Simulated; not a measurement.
# Ba3O6Zn3, r2SCAN: a self-consistent calculation at fixed positions

Program: an electronic-structure code (development build), plane waves with its own PAW datasets. The cell is a slab in vacuum. It was generated, and needn't be a real material.

## Input

Lengths are in Å, energies in eV and positions fractional. Keys for the starting density, mixing and convergence are left out.

```yaml
crystal:
  lattice:
    - [5.764283, 0.0, 0.0]
    - [2.72459, 8.27777, 0.0]
    - [0.0, 0.0, 19.79173212]
  atoms:
    - { symbol: Ba, position: [0.923577, 0.238726, 0.44586425] }
    - { symbol: Ba, position: [0.268802, 0.571329, 0.44535023] }
    - { symbol: Ba, position: [0.585524, 0.910512, 0.44133968] }
    - { symbol: O, position: [0.020017, 0.928607, 0.45760942] }
    - { symbol: O, position: [0.296624, 0.076159, 0.57042317] }
    - { symbol: O, position: [0.068726, 0.449736, 0.54246348] }
    - { symbol: O, position: [0.480152, 0.719872, 0.53058576] }
    - { symbol: O, position: [0.641667, 0.349933, 0.55824866] }
    - { symbol: O, position: [0.361678, 0.24084, 0.42947226] }
    - { symbol: Zn, position: [0.727496, 0.533023, 0.57052774] }
    - { symbol: Zn, position: [0.187489, 0.889075, 0.54792331] }
    - { symbol: Zn, position: [0.365037, 0.274654, 0.52983903] }
kpoints:
  mp_grid: { grid: [4, 2, 1], shift: [0.5, 0.5, 0.0] }
magnetization:
  spin_polarized: false
scf:
  occupations: { method: fermi_dirac }
  lower_state_search: "off"
hamiltonian:
  pseudopotentials: { kind: paw }
  xc: r2scan
efield:
  axis: 3
  dipole_correction: true
basis:
  ecutwfc: 500
```

## Result

- Free energy: -31285.0606 eV per cell, -2607.0884 eV per atom (its zero depends on the PAW datasets)
- Energy extrapolated to zero smearing: -31285.0183 eV per cell
- Valence electrons: 102
- k-points at the start of the run: 4
- Spin: not polarised

Electrons near each atom are the smooth valence density's integral over a sphere (radii in Å: Ba 1.40, O 0.95, Zn 1.40). The spheres may overlap, only waves up to 11 Å⁻¹ are summed, and the values aren't ionic charges.

| Atom | Electrons |
|---|---|
| Ba 1 | 7.38 |
| Ba 2 | 7.37 |
| Ba 3 | 7.36 |
| O 4 | 5.61 |
| O 5 | 5.53 |
| O 6 | 5.64 |
| O 7 | 5.68 |
| O 8 | 5.64 |
| O 9 | 5.61 |
| Zn 10 | 11.75 |
| Zn 11 | 11.58 |
| Zn 12 | 11.78 |

Long-wave Fourier components of the smooth valence density, as its integral over the cell times exp(-iG·r), in electrons:

| h k l | d, Å | Re | Im |
|---|---|---|---|
| 0 0 1 | 19.792 | -94.9 | 4.39 |
| 0 0 2 | 9.896 | 75.4 | -8.94 |
| 0 1 0 | 8.278 | -3.11 | -9.19 |
| 0 1 1 | 7.637 | 2.20 | 3.48 |
| 0 1 -1 | 7.637 | 3.34 | 13.3 |
| 0 0 3 | 6.597 | -48.5 | 13.3 |
| 0 1 2 | 6.349 | -0.97 | 2.78 |
| 0 1 -2 | 6.349 | -2.75 | -15.1 |
| 1 0 0 | 5.475 | -8.84 | -16.8 |
| 1 1 0 | 5.411 | 0.90 | -10.6 |
| 1 0 1 | 5.277 | 7.40 | 14.2 |
| 1 0 -1 | 5.277 | 8.78 | 18.3 |
| 1 1 1 | 5.219 | 7.65 | 10.3 |
| 1 1 -1 | 5.219 | -9.95 | 8.50 |

This state isn't known to be the ground state.
